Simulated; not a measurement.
# Co6Hf2B8, r2SCAN: a self-consistent calculation at fixed positions

Program: an electronic-structure code (development build), plane waves with its own PAW datasets. The cell is a known structure type with other elements put in, at an estimated volume. It was generated, and needn't be a real material.

## Input

Lengths are in Å, energies in eV and positions fractional. Keys for the starting density, mixing and convergence are left out.

```yaml
crystal:
  lattice:
    - [7.165428, 0.0, 0.0]
    - [-3.582714, 6.205443, 0.0]
    - [0.0, 0.0, 3.310261]
  atoms:
    - { symbol: Co, position: [0.0734, 0.3285, 0.25] }
    - { symbol: Co, position: [0.7449, 0.0734, 0.75] }
    - { symbol: Co, position: [0.6715, 0.7449, 0.25] }
    - { symbol: Co, position: [0.9266, 0.6715, 0.75] }
    - { symbol: Co, position: [0.2551, 0.9266, 0.25] }
    - { symbol: Co, position: [0.3285, 0.2551, 0.75] }
    - { symbol: Hf, position: [0.3333, 0.6667, 0.75] }
    - { symbol: Hf, position: [0.6666, 0.3333, 0.25] }
    - { symbol: B, position: [0.0, 0.0, 0.0] }
    - { symbol: B, position: [0.0, 0.0, 0.5] }
    - { symbol: B, position: [0.395, 0.439, 0.25] }
    - { symbol: B, position: [0.956, 0.395, 0.75] }
    - { symbol: B, position: [0.561, 0.956, 0.25] }
    - { symbol: B, position: [0.605, 0.561, 0.75] }
    - { symbol: B, position: [0.044, 0.605, 0.25] }
    - { symbol: B, position: [0.439, 0.044, 0.75] }
kpoints:
  mp_grid: { grid: [3, 3, 5], shift: [0.0, 0.0, 0.0] }
magnetization:
  spin_polarized: false
scf:
  occupations: { method: cold, width: 0.0327 }
  lower_state_search: "off"
hamiltonian:
  pseudopotentials: { kind: paw }
  xc: r2scan
basis:
  ecutwfc: 500
```

## Result

- Free energy: -63513.7225 eV per cell, -3969.6077 eV per atom (its zero depends on the PAW datasets)
- Energy extrapolated to zero smearing: -63513.7219 eV per cell
- Valence electrons: 178
- k-points at the start of the run: 15
- Spin: not polarised

Electrons near each atom are the smooth valence density's integral over a sphere (radii in Å: Co 1.39, Hf 1.40, B 1.15). The spheres may overlap, only waves up to 11 Å⁻¹ are summed, and the values aren't ionic charges.

| Atom | Electrons |
|---|---|
| Co 1 | 17.55 |
| Co 2 | 17.55 |
| Co 3 | 17.55 |
| Co 4 | 17.55 |
| Co 5 | 17.55 |
| Co 6 | 17.55 |
| Hf 7 | 24.38 |
| Hf 8 | 24.38 |
| B 9 | 3.27 |
| B 10 | 3.27 |
| B 11 | 3.21 |
| B 12 | 3.20 |
| B 13 | 3.21 |
| B 14 | 3.21 |
| B 15 | 3.20 |
| B 16 | 3.21 |

Long-wave Fourier components of the smooth valence density, as its integral over the cell times exp(-iG·r), in electrons:

| h k l | d, Å | Re | Im |
|---|---|---|---|
| 0 1 0 | 6.205 | -9.86 | 0.00 |
| 1 0 0 | 6.205 | -9.88 | -0.01 |
| 1 -1 0 | 6.205 | -9.88 | -0.01 |
| 1 1 0 | 3.583 | 3.72 | 0.01 |
| 1 -2 0 | 3.583 | 3.72 | 0.01 |
| 2 -1 0 | 3.583 | 3.72 | 0.02 |
| 0 2 0 | 3.103 | -33.9 | 0.00 |
| 2 0 0 | 3.103 | -33.9 | -0.01 |
| 2 -2 0 | 3.103 | -33.9 | -0.01 |
| 0 1 1 | 2.921 | -14.1 | 0.00 |
| 0 1 -1 | 2.921 | 14.1 | 0.00 |
| 1 0 1 | 2.921 | 14.1 | 0.01 |
| 1 0 -1 | 2.921 | -14.1 | -0.01 |
| 1 -1 1 | 2.921 | -14.1 | -0.01 |

This state isn't known to be the ground state.
